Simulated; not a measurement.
# Si4Er2Ru4, PBE: a self-consistent calculation at fixed positions

Program: an electronic-structure code (development build), plane waves with its own PAW datasets. The cell is a known structure type with other elements put in, at an estimated volume. It was generated, and needn't be a real material.

## Input

Lengths are in Å, energies in eV and positions fractional. Keys for the starting density, mixing and convergence are left out.

```yaml
crystal:
  lattice:
    - [4.07010155, 4.07010155, 0.0]
    - [6.10515233, 2.03505078, -4.92520247]
    - [2.03505078, 6.10515233, -4.92520247]
  atoms:
    - { symbol: Si, position: [0.268, 0.116, 0.116] }
    - { symbol: Si, position: [0.768, 0.616, 0.616] }
    - { symbol: Si, position: [0.232, 0.384, 0.384] }
    - { symbol: Si, position: [0.732, 0.884, 0.884] }
    - { symbol: Er, position: [0.0, 0.0, 0.0], spin: 3.0 }
    - { symbol: Er, position: [0.5, 0.5, 0.5], spin: -3.0 }
    - { symbol: Ru, position: [0.25, 0.0, 0.5], spin: 2.0 }
    - { symbol: Ru, position: [0.75, 0.5, 0.0], spin: -2.0 }
    - { symbol: Ru, position: [0.25, 0.5, 0.0], spin: 2.0 }
    - { symbol: Ru, position: [0.75, 0.0, 0.5], spin: -2.0 }
kpoints:
  mp_grid: { grid: [5, 4, 4], shift: [0.0, 0.5, 0.5] }
magnetization:
  spin_polarized: true
scf:
  occupations: { method: gaussian, width: 0.2686 }
hamiltonian:
  pseudopotentials: { kind: paw }
  xc: pbe
basis:
  ecutwfc: 420
```

## Result

- Free energy: -50240.3686 eV per cell, -5024.0369 eV per atom (its zero depends on the PAW datasets)
- Energy extrapolated to zero smearing: -50240.1503 eV per cell
- Valence electrons: 124
- k-points at the start of the run: 26
- Spin: collinear
- Total spin moment of the cell: about 0.0 μB

Electrons near each atom are the smooth valence density's integral over a sphere (radii in Å: Si 1.40, Er 1.40, Ru 1.40). The spheres may overlap, only waves up to 11 Å⁻¹ are summed, and the values aren't ionic charges. The spin moments are the program's own, from other spheres that don't overlap.

| Atom | Electrons | Spin moment, μB |
|---|---|---|
| Si 1 | 3.99 | 0.00 |
| Si 2 | 3.99 | 0.00 |
| Si 3 | 3.99 | 0.00 |
| Si 4 | 3.99 | 0.00 |
| Er 5 | 19.92 | 2.63 |
| Er 6 | 19.92 | -2.63 |
| Ru 7 | 15.39 | 0.00 |
| Ru 8 | 15.39 | 0.00 |
| Ru 9 | 15.39 | 0.00 |
| Ru 10 | 15.39 | 0.00 |

Long-wave Fourier components of the smooth valence density, as its integral over the cell times exp(-iG·r), in electrons:

| h k l | d, Å | Re | Im |
|---|---|---|---|
| 0 1 1 | 4.925 | -14.9 | 0.00 |
| 1 0 1 | 3.762 | 27.5 | 0.00 |
| 1 1 0 | 3.762 | 27.5 | 0.00 |
| 1 2 1 | 3.762 | 27.5 | 0.00 |
| 1 1 2 | 3.762 | 27.5 | 0.00 |
| 2 2 2 | 2.878 | -5.20 | 0.00 |
| 0 1 -1 | 2.878 | -5.19 | 0.00 |
| 1 0 -1 | 2.555 | 27.2 | 0.00 |
| 1 3 2 | 2.555 | 27.2 | 0.00 |
| 1 -1 0 | 2.555 | 27.2 | 0.00 |
| 1 2 3 | 2.555 | 27.2 | 0.00 |
| 0 2 0 | 2.485 | 56.9 | 0.00 |
| 0 0 2 | 2.485 | 56.9 | 0.00 |
| 2 1 1 | 2.485 | 56.9 | 0.00 |

This state isn't known to be the ground state. An open f shell has many self-consistent states, and a run often ends in a higher one.
